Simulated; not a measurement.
# Nd4Fe2PtGe4, PBE: a self-consistent calculation at fixed positions

Program: an electronic-structure code (development build), plane waves with its own PAW datasets. The cell is a known structure type with other elements put in, then strained and with its atoms displaced. It was generated, and needn't be a real material.

## Input

Lengths are in Å, energies in eV and positions fractional. Keys for the starting density, mixing and convergence are left out.

```yaml
crystal:
  lattice:
    - [-0.077013, 4.116347, -0.039794]
    - [7.864324, -2.200538, -0.190419]
    - [2.257068, 0.025796, -6.895759]
  atoms:
    - { symbol: Nd, position: [0.359635, 0.687364, 0.936546] }
    - { symbol: Nd, position: [0.64218, 0.308147, 0.076897] }
    - { symbol: Nd, position: [0.594632, 0.194988, 0.61703] }
    - { symbol: Nd, position: [0.429002, 0.837206, 0.375549] }
    - { symbol: Fe, position: [0.237582, 0.431878, 0.384849] }
    - { symbol: Fe, position: [0.751793, 0.54839, 0.631454] }
    - { symbol: Pt, position: [0.980451, 0.994197, 0.986839] }
    - { symbol: Ge, position: [0.045055, 0.135932, 0.342106] }
    - { symbol: Ge, position: [0.949723, 0.874465, 0.644273] }
    - { symbol: Ge, position: [0.182944, 0.418548, 0.708043] }
    - { symbol: Ge, position: [0.77009, 0.593818, 0.259918] }
kpoints:
  mp_grid: { grid: [5, 3, 3], shift: [0.5, 0.0, 0.0] }
magnetization:
  spin_polarized: false
scf:
  occupations: { method: fermi_dirac }
  lower_state_search: "off"
hamiltonian:
  pseudopotentials: { kind: paw }
  xc: pbe
basis:
  ecutwfc: 420
```

## Result

- Free energy: -67987.9572 eV per cell, -6180.7234 eV per atom (its zero depends on the PAW datasets)
- Energy extrapolated to zero smearing: -67986.8708 eV per cell
- Valence electrons: 162
- k-points at the start of the run: 23
- Spin: not polarised

Electrons near each atom are the smooth valence density's integral over a sphere (radii in Å: Nd 1.40, Fe 1.40, Pt 1.40, Ge 1.40). The spheres may overlap, only waves up to 11 Å⁻¹ are summed, and the values aren't ionic charges.

| Atom | Electrons |
|---|---|
| Nd 1 | 11.58 |
| Nd 2 | 11.59 |
| Nd 3 | 11.66 |
| Nd 4 | 11.60 |
| Fe 5 | 16.02 |
| Fe 6 | 15.95 |
| Pt 7 | 16.76 |
| Ge 8 | 13.27 |
| Ge 9 | 13.16 |
| Ge 10 | 13.41 |
| Ge 11 | 13.24 |

Long-wave Fourier components of the smooth valence density, as its integral over the cell times exp(-iG·r), in electrons:

| h k l | d, Å | Re | Im |
|---|---|---|---|
| 0 1 0 | 7.367 | -14.6 | -2.06 |
| 0 0 1 | 6.832 | -20.1 | 0.07 |
| 0 1 1 | 6.147 | 9.72 | 2.74 |
| 0 1 -1 | 4.334 | 18.4 | 5.32 |
| 1 -1 0 | 4.005 | 24.0 | 2.79 |
| 1 0 0 | 3.920 | 15.5 | 4.15 |
| 0 2 1 | 3.825 | -16.0 | -1.16 |
| 0 2 0 | 3.684 | 17.7 | 4.38 |
| 0 1 2 | 3.595 | 15.3 | 6.83 |
| 1 0 1 | 3.573 | -3.46 | 6.61 |
| 1 -1 -1 | 3.569 | -7.71 | 1.07 |
| 0 0 2 | 3.416 | -3.13 | -3.38 |
| 1 -1 1 | 3.352 | 3.48 | -3.38 |
| 1 0 -1 | 3.251 | 2.16 | -0.77 |

This state isn't known to be the ground state.
